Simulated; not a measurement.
# Nd2Co2SiC, PBE: a self-consistent calculation at fixed positions

Program: an electronic-structure code (development build), plane waves with its own PAW datasets. The cell is disordered. It was generated, and needn't be a real material.

## Input

Lengths are in Å, energies in eV and positions fractional. Keys for the starting density, mixing and convergence are left out.

```yaml
crystal:
  lattice:
    - [5.782453, 0.25262, 0.236949]
    - [-0.225217, 4.680356, 0.735222]
    - [-0.211636, 1.159274, 4.228098]
  atoms:
    - { symbol: Nd, position: [0.538132, 0.377083, 0.986916] }
    - { symbol: Nd, position: [0.169841, 0.90514, 0.510861] }
    - { symbol: Co, position: [0.671385, 0.004287, 0.653729] }
    - { symbol: Co, position: [0.067282, 0.281869, 0.842636] }
    - { symbol: Si, position: [0.584005, 0.747884, 0.321774] }
    - { symbol: C, position: [0.88466, 0.870372, 0.078487] }
kpoints:
  mp_grid: { grid: [3, 4, 5], shift: [0.5, 0.0, 0.0] }
magnetization:
  spin_polarized: false
scf:
  occupations: { method: fermi_dirac }
  lower_state_search: "off"
hamiltonian:
  pseudopotentials: { kind: paw }
  xc: pbe
basis:
  ecutwfc: 420
```

## Result

- Free energy: -25795.9769 eV per cell, -4299.3295 eV per atom (its zero depends on the PAW datasets)
- Energy extrapolated to zero smearing: -25795.5133 eV per cell
- Valence electrons: 70
- k-points at the start of the run: 31
- Spin: not polarised

Electrons near each atom are the smooth valence density's integral over a sphere (radii in Å: Nd 1.40, Co 1.39, Si 1.40, C 1.06). The spheres may overlap, only waves up to 11 Å⁻¹ are summed, and the values aren't ionic charges.

| Atom | Electrons |
|---|---|
| Nd 1 | 11.78 |
| Nd 2 | 11.68 |
| Co 3 | 16.78 |
| Co 4 | 16.57 |
| Si 5 | 3.78 |
| C 6 | 3.57 |

Long-wave Fourier components of the smooth valence density, as its integral over the cell times exp(-iG·r), in electrons:

| h k l | d, Å | Re | Im |
|---|---|---|---|
| 1 0 0 | 5.793 | 1.47 | 3.97 |
| 0 1 0 | 4.321 | 14.8 | -11.5 |
| 0 0 1 | 3.999 | 1.45 | 21.7 |
| 0 1 1 | 3.824 | -6.17 | -8.72 |
| 1 1 0 | 3.465 | -1.19 | 2.84 |
| 1 -1 0 | 3.462 | 3.08 | 11.7 |
| 1 0 1 | 3.294 | -1.41 | 4.30 |
| 1 0 -1 | 3.288 | 5.19 | -5.00 |
| 1 1 1 | 3.196 | -1.36 | -12.7 |
| 1 -1 -1 | 3.187 | 29.6 | 5.18 |
| 2 0 0 | 2.896 | 4.55 | -26.4 |
| 0 1 -1 | 2.471 | -24.6 | -18.0 |
| 2 1 0 | 2.407 | -20.9 | -19.0 |
| 2 -1 0 | 2.405 | -3.88 | 2.69 |

This state isn't known to be the ground state.
